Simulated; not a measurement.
# Co2P2, PBE +U: a self-consistent calculation at fixed positions

Program: an electronic-structure code (development build), plane waves with its own PAW datasets. The cell is a known structure type with other elements put in, at an estimated volume. It was generated, and needn't be a real material.

## Input

Lengths are in Å, energies in eV and positions fractional. Keys for the starting density, mixing and convergence are left out.

```yaml
crystal:
  lattice:
    - [2.59147999, 2.59147999, 0.0]
    - [-2.59147999, 2.59147999, 0.0]
    - [0.0, 0.0, 5.18295999]
  atoms:
    - { symbol: Co, position: [0.0, 0.0, 0.0], spin: 4.0 }
    - { symbol: Co, position: [0.5, 0.5, 0.5], spin: -4.0 }
    - { symbol: P, position: [0.5, 0.0, 0.25] }
    - { symbol: P, position: [0.0, 0.5, 0.75] }
kpoints:
  mp_grid: { grid: [5, 5, 4], shift: [0.5, 0.5, 0.0] }
magnetization:
  spin_polarized: true
scf:
  occupations: { method: fermi_dirac, width: 0.0382 }
hamiltonian:
  pseudopotentials: { kind: paw }
  xc: pbe
  hubbard:
    projectors: all-electron-ortho-atomic
    sites: [{ species: Co, l: d, u_eff: 6.47 }]
basis:
  ecutwfc: 420
```

## Result

- Free energy: -11756.5705 eV per cell, -2939.1426 eV per atom (its zero depends on the PAW datasets)
- Energy extrapolated to zero smearing: -11756.5680 eV per cell
- Valence electrons: 44
- k-points at the start of the run: 51 (the crystal's symmetry wasn't imposed)
- Spin: collinear
- Total spin moment of the cell: about -2.5 μB

Electrons near each atom are the smooth valence density's integral over a sphere (radii in Å: Co 1.39, P 1.39). The spheres may overlap, only waves up to 11 Å⁻¹ are summed, and the values aren't ionic charges. The spin moments are the program's own, from other spheres that don't overlap.

| Atom | Electrons | Spin moment, μB |
|---|---|---|
| Co 1 | 16.81 | -1.63 |
| Co 2 | 16.81 | -1.63 |
| P 3 | 4.77 | 0.27 |
| P 4 | 4.77 | 0.27 |

Long-wave Fourier components of the smooth valence density, as its integral over the cell times exp(-iG·r), in electrons:

| h k l | d, Å | Re | Im |
|---|---|---|---|
| 0 1 1 | 2.992 | 25.1 | -3.39 |
| 0 1 -1 | 2.992 | 25.1 | 3.57 |
| 1 0 1 | 2.992 | 25.1 | 3.39 |
| 1 0 -1 | 2.992 | 25.1 | -3.57 |
| 0 0 2 | 2.591 | 20.8 | 0.00 |
| 1 1 0 | 2.591 | 20.8 | 0.00 |
| 1 -1 0 | 2.591 | 20.8 | -0.08 |
| 1 1 2 | 1.833 | 17.9 | 0.00 |
| 1 1 -2 | 1.833 | 18.0 | 0.00 |
| 1 -1 2 | 1.833 | 17.9 | 0.02 |
| 1 -1 -2 | 1.833 | 17.9 | 0.02 |
| 0 2 0 | 1.833 | 17.9 | -0.02 |
| 2 0 0 | 1.833 | 17.9 | 0.02 |
| 0 1 3 | 1.563 | 14.9 | -0.40 |

This state isn't known to be the ground state.
